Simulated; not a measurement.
# Sr2Cu3S2O2, PBE: a self-consistent calculation at fixed positions

Program: an electronic-structure code (development build), plane waves with its own PAW datasets. The cell is strained, with displaced atoms. It was generated, and needn't be a real material.

## Input

Lengths are in Å, energies in eV and positions fractional. Keys for the starting density, mixing and convergence are left out.

```yaml
crystal:
  lattice:
    - [-0.058313, 3.898345, 0.006859]
    - [3.891941, -0.058313, -0.061042]
    - [2.058655, 1.904079, -9.256531]
  atoms:
    - { symbol: Sr, position: [0.58973, 0.620763, 0.808371] }
    - { symbol: Sr, position: [0.406483, 0.359421, 0.191743] }
    - { symbol: Cu, position: [0.012433, 0.955968, 0.002983] }
    - { symbol: S, position: [0.152925, 0.160066, 0.664996] }
    - { symbol: S, position: [0.801406, 0.797605, 0.348479] }
    - { symbol: Cu, position: [0.2435, 0.733213, 0.498615] }
    - { symbol: Cu, position: [0.750996, 0.260832, 0.509365] }
    - { symbol: O, position: [0.005548, 0.512202, 0.991661] }
    - { symbol: O, position: [0.512795, 0.998901, 0.993489] }
kpoints:
  mp_grid: { grid: [5, 5, 2], shift: [0.0, 0.5, 0.0] }
magnetization:
  spin_polarized: false
scf:
  occupations: { method: fermi_dirac }
  lower_state_search: "off"
hamiltonian:
  pseudopotentials: { kind: paw }
  xc: pbe
basis:
  ecutwfc: 420
```

## Result

- Free energy: -29909.3569 eV per cell, -3323.2619 eV per atom (its zero depends on the PAW datasets)
- Energy extrapolated to zero smearing: -29909.3429 eV per cell
- Valence electrons: 101
- k-points at the start of the run: 26
- Spin: not polarised

Electrons near each atom are the smooth valence density's integral over a sphere (radii in Å: Sr 1.40, Cu 1.40, S 1.32, O 0.95). The spheres may overlap, only waves up to 11 Å⁻¹ are summed, and the values aren't ionic charges.

| Atom | Electrons |
|---|---|
| Sr 1 | 8.13 |
| Sr 2 | 8.08 |
| Cu 3 | 19.34 |
| S 4 | 5.46 |
| S 5 | 5.47 |
| Cu 6 | 18.63 |
| Cu 7 | 18.66 |
| O 8 | 5.71 |
| O 9 | 5.66 |

Long-wave Fourier components of the smooth valence density, as its integral over the cell times exp(-iG·r), in electrons:

| h k l | d, Å | Re | Im |
|---|---|---|---|
| 0 0 1 | 9.226 | -6.21 | 1.40 |
| 0 0 2 | 4.613 | 47.3 | -0.97 |
| 0 1 1 | 3.830 | 12.0 | 4.05 |
| 1 0 0 | 3.815 | 9.85 | -0.62 |
| 1 0 1 | 3.811 | 8.00 | -0.96 |
| 0 1 0 | 3.782 | 7.44 | 4.61 |
| 0 1 2 | 3.334 | 3.87 | 3.68 |
| 1 0 -1 | 3.296 | 11.5 | -1.79 |
| 1 0 2 | 3.288 | 14.2 | -1.88 |
| 0 1 -1 | 3.242 | 14.5 | 4.14 |
| 0 0 3 | 3.075 | -8.63 | 1.94 |
| 1 -1 0 | 2.795 | -10.7 | -5.01 |
| 0 1 3 | 2.719 | 28.7 | 3.38 |
| 1 1 1 | 2.713 | -10.1 | 4.19 |

This state isn't known to be the ground state.
